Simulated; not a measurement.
# Nd2Rb2O4, PBE: a self-consistent calculation at fixed positions

Program: an electronic-structure code (development build), plane waves with its own PAW datasets. The cell matches entry 1534329 of the Crystallography Open Database, at 0.988 times its volume per atom.

## Input

Lengths are in Å, energies in eV and positions fractional. Keys for the starting density, mixing and convergence are left out.

```yaml
crystal:
  lattice:
    - [3.62317162, 2.09183883, 13.00013497]
    - [-1.81158581, 1.04591942, 6.50006748]
    - [0.0, -2.09183883, 6.50006748]
  atoms:
    - { symbol: Nd, position: [0.25, 0.5, 0.5] }
    - { symbol: Nd, position: [0.75, 0.5, 0.5] }
    - { symbol: Rb, position: [0.0, 0.0, 0.0] }
    - { symbol: Rb, position: [0.5, 0.0, 0.0] }
    - { symbol: O, position: [0.11, 0.22, 0.22] }
    - { symbol: O, position: [0.61, 0.22, 0.22] }
    - { symbol: O, position: [0.39, 0.78, 0.78] }
    - { symbol: O, position: [0.89, 0.78, 0.78] }
kpoints:
  mp_grid: { grid: [3, 6, 6], shift: [0.5, 0.5, 0.5] }
magnetization:
  spin_polarized: true
scf:
  occupations: { method: fermi_dirac }
hamiltonian:
  pseudopotentials: { kind: paw }
  xc: pbe
basis:
  ecutwfc: 420
```

## Result

- Free energy: -23476.4761 eV per cell, -2934.5595 eV per atom (its zero depends on the PAW datasets)
- Energy extrapolated to zero smearing: -23476.4296 eV per cell
- Valence electrons: 70
- k-points at the start of the run: 33
- Spin: collinear
- Total spin moment of the cell: about 6.0 μB

Electrons near each atom are the smooth valence density's integral over a sphere (radii in Å: Nd 1.40, Rb 1.40, O 0.95). The spheres may overlap, only waves up to 11 Å⁻¹ are summed, and the values aren't ionic charges. The spin moments are the program's own, from other spheres that don't overlap.

| Atom | Electrons | Spin moment, μB |
|---|---|---|
| Nd 1 | 11.74 | 2.87 |
| Nd 2 | 11.74 | 2.87 |
| Rb 3 | 7.49 | 0.01 |
| Rb 4 | 7.49 | 0.01 |
| O 5 | 5.66 | -0.04 |
| O 6 | 5.66 | -0.04 |
| O 7 | 5.66 | -0.04 |
| O 8 | 5.66 | -0.04 |

Long-wave Fourier components of the smooth valence density, as its integral over the cell times exp(-iG·r), in electrons:

| h k l | d, Å | Re | Im |
|---|---|---|---|
| 2 1 1 | 6.500 | -21.0 | 0.00 |
| 4 2 2 | 3.250 | 15.3 | 0.00 |
| 2 0 0 | 3.098 | -1.49 | 0.00 |
| 0 0 1 | 3.098 | -1.49 | 0.00 |
| 0 1 0 | 3.098 | -1.49 | 0.00 |
| 0 1 1 | 2.987 | 4.42 | 0.00 |
| 2 0 1 | 2.987 | 4.42 | 0.00 |
| 2 1 0 | 2.987 | 4.42 | 0.00 |
| 4 1 1 | 2.639 | 30.3 | 0.00 |
| 2 2 1 | 2.639 | 30.3 | 0.00 |
| 2 1 2 | 2.639 | 30.3 | 0.00 |
| 2 2 2 | 2.445 | 8.58 | 0.00 |
| 4 1 2 | 2.445 | 8.58 | 0.00 |
| 4 2 1 | 2.445 | 8.58 | 0.00 |

This state isn't known to be the ground state. An open f shell has many self-consistent states, and a run often ends in a higher one.
